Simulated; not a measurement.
# Pt4Zr4Sb4, PBE: a self-consistent calculation at fixed positions

Program: an electronic-structure code (development build), plane waves with its own PAW datasets. The cell is a known structure type with other elements put in, then strained and with its atoms displaced. It was generated, and needn't be a real material.

## Input

Lengths are in Å, energies in eV and positions fractional. Keys for the starting density, mixing and convergence are left out.

```yaml
crystal:
  lattice:
    - [6.755526, -0.061548, -0.033048]
    - [-0.036747, 4.19808, -0.012555]
    - [-0.038045, -0.024207, 8.041559]
  atoms:
    - { symbol: Pt, position: [0.138893, 0.290825, 0.047355] }
    - { symbol: Pt, position: [0.359945, 0.696029, 0.56409] }
    - { symbol: Pt, position: [0.67057, 0.184694, 0.445546] }
    - { symbol: Pt, position: [0.857749, 0.728243, 0.949844] }
    - { symbol: Zr, position: [0.021524, 0.276831, 0.672322] }
    - { symbol: Zr, position: [0.479615, 0.734739, 0.212341] }
    - { symbol: Zr, position: [0.526665, 0.307176, 0.809843] }
    - { symbol: Zr, position: [0.965889, 0.751764, 0.324792] }
    - { symbol: Sb, position: [0.230482, 0.238139, 0.37621] }
    - { symbol: Sb, position: [0.252958, 0.759051, 0.891761] }
    - { symbol: Sb, position: [0.753187, 0.287386, 0.121614] }
    - { symbol: Sb, position: [0.74213, 0.75679, 0.628523] }
kpoints:
  mp_grid: { grid: [3, 4, 3], shift: [0.5, 0.0, 0.0] }
magnetization:
  spin_polarized: false
scf:
  occupations: { method: fermi_dirac }
  lower_state_search: "off"
hamiltonian:
  pseudopotentials: { kind: paw }
  xc: pbe
basis:
  ecutwfc: 420
```

## Result

- Free energy: -92771.3468 eV per cell, -7730.9456 eV per atom (its zero depends on the PAW datasets)
- Energy extrapolated to zero smearing: -92771.2303 eV per cell
- Valence electrons: 180
- k-points at the start of the run: 19
- Spin: not polarised

Electrons near each atom are the smooth valence density's integral over a sphere (radii in Å: Pt 1.40, Zr 1.40, Sb 1.40). The spheres may overlap, only waves up to 11 Å⁻¹ are summed, and the values aren't ionic charges.

| Atom | Electrons |
|---|---|
| Pt 1 | 17.23 |
| Pt 2 | 17.18 |
| Pt 3 | 17.25 |
| Pt 4 | 17.23 |
| Zr 5 | 10.10 |
| Zr 6 | 10.07 |
| Zr 7 | 10.13 |
| Zr 8 | 10.16 |
| Sb 9 | 13.50 |
| Sb 10 | 13.53 |
| Sb 11 | 13.59 |
| Sb 12 | 13.68 |

Long-wave Fourier components of the smooth valence density, as its integral over the cell times exp(-iG·r), in electrons:

| h k l | d, Å | Re | Im |
|---|---|---|---|
| 0 0 1 | 8.041 | -1.39 | 0.10 |
| 1 0 0 | 6.755 | 3.39 | 3.25 |
| 1 0 -1 | 5.197 | 18.3 | 0.45 |
| 1 0 1 | 5.147 | 20.3 | -4.72 |
| 0 1 0 | 4.197 | -10.1 | 1.61 |
| 0 0 2 | 4.021 | 22.5 | 0.61 |
| 0 1 -1 | 3.730 | 9.58 | 4.55 |
| 0 1 1 | 3.712 | -26.5 | -3.74 |
| 1 -1 0 | 3.594 | -0.37 | 9.99 |
| 1 1 0 | 3.537 | -1.17 | 0.70 |
| 1 0 -2 | 3.470 | -5.52 | -2.53 |
| 1 0 2 | 3.440 | 17.6 | 0.71 |
| 2 0 0 | 3.377 | -26.7 | -0.44 |
| 1 -1 1 | 3.281 | 3.70 | -8.40 |

This state isn't known to be the ground state.
